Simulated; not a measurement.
# NaPb3, PBE: a self-consistent calculation at fixed positions

Program: an electronic-structure code (development build), plane waves with its own PAW datasets. The cell is strained, with displaced atoms. It was generated, and needn't be a real material.

## Input

Lengths are in Å, energies in eV and positions fractional. Keys for the starting density, mixing and convergence are left out.

```yaml
crystal:
  lattice:
    - [4.902458, -0.040941, -0.025001]
    - [-0.040941, 5.018934, -0.007633]
    - [-0.025001, -0.007633, 4.904706]
  atoms:
    - { symbol: Na, position: [0.020526, 0.014754, 0.992141] }
    - { symbol: Pb, position: [0.002982, 0.496246, 0.501269] }
    - { symbol: Pb, position: [0.508574, 0.006133, 0.495627] }
    - { symbol: Pb, position: [0.493915, 0.508028, 0.021001] }
kpoints:
  mp_grid: { grid: [4, 4, 4], shift: [0.0, 0.5, 0.0] }
magnetization:
  spin_polarized: false
scf:
  occupations: { method: fermi_dirac }
  lower_state_search: "off"
hamiltonian:
  pseudopotentials: { kind: paw }
  xc: pbe
basis:
  ecutwfc: 420
```

## Result

- Free energy: -37206.1418 eV per cell, -9301.5355 eV per atom (its zero depends on the PAW datasets)
- Energy extrapolated to zero smearing: -37206.1082 eV per cell
- Valence electrons: 51
- k-points at the start of the run: 32
- Spin: not polarised

Electrons near each atom are the smooth valence density's integral over a sphere (radii in Å: Na 1.40, Pb 1.40). The spheres may overlap, only waves up to 11 Å⁻¹ are summed, and the values aren't ionic charges.

| Atom | Electrons |
|---|---|
| Na 1 | 8.25 |
| Pb 2 | 11.97 |
| Pb 3 | 11.96 |
| Pb 4 | 11.97 |

Long-wave Fourier components of the smooth valence density, as the integral over the cell of the density times exp(-iG·r), in electrons:

| h k l | d, Å | Re | Im |
|---|---|---|---|
| 0 1 0 | 5.018 | -3.12 | -0.85 |
| 0 0 1 | 4.904 | -3.12 | -1.24 |
| 1 0 0 | 4.902 | -3.06 | -1.04 |
| 1 -1 0 | 3.536 | -1.69 | 1.01 |
| 0 1 -1 | 3.513 | -1.65 | -0.86 |
| 0 1 1 | 3.502 | -1.48 | 1.49 |
| 1 0 -1 | 3.485 | -1.61 | -3.30 |
| 1 1 0 | 3.478 | -1.72 | -0.90 |
| 1 0 1 | 3.449 | -1.53 | 0.24 |
| 1 -1 -1 | 2.875 | 27.6 | 0.45 |
| 1 -1 1 | 2.861 | 27.7 | -0.49 |
| 1 1 -1 | 2.850 | 27.3 | -1.65 |
| 1 1 1 | 2.824 | 27.2 | -2.58 |
| 0 2 0 | 2.509 | 24.0 | -1.92 |

This state isn't known to be the ground state.
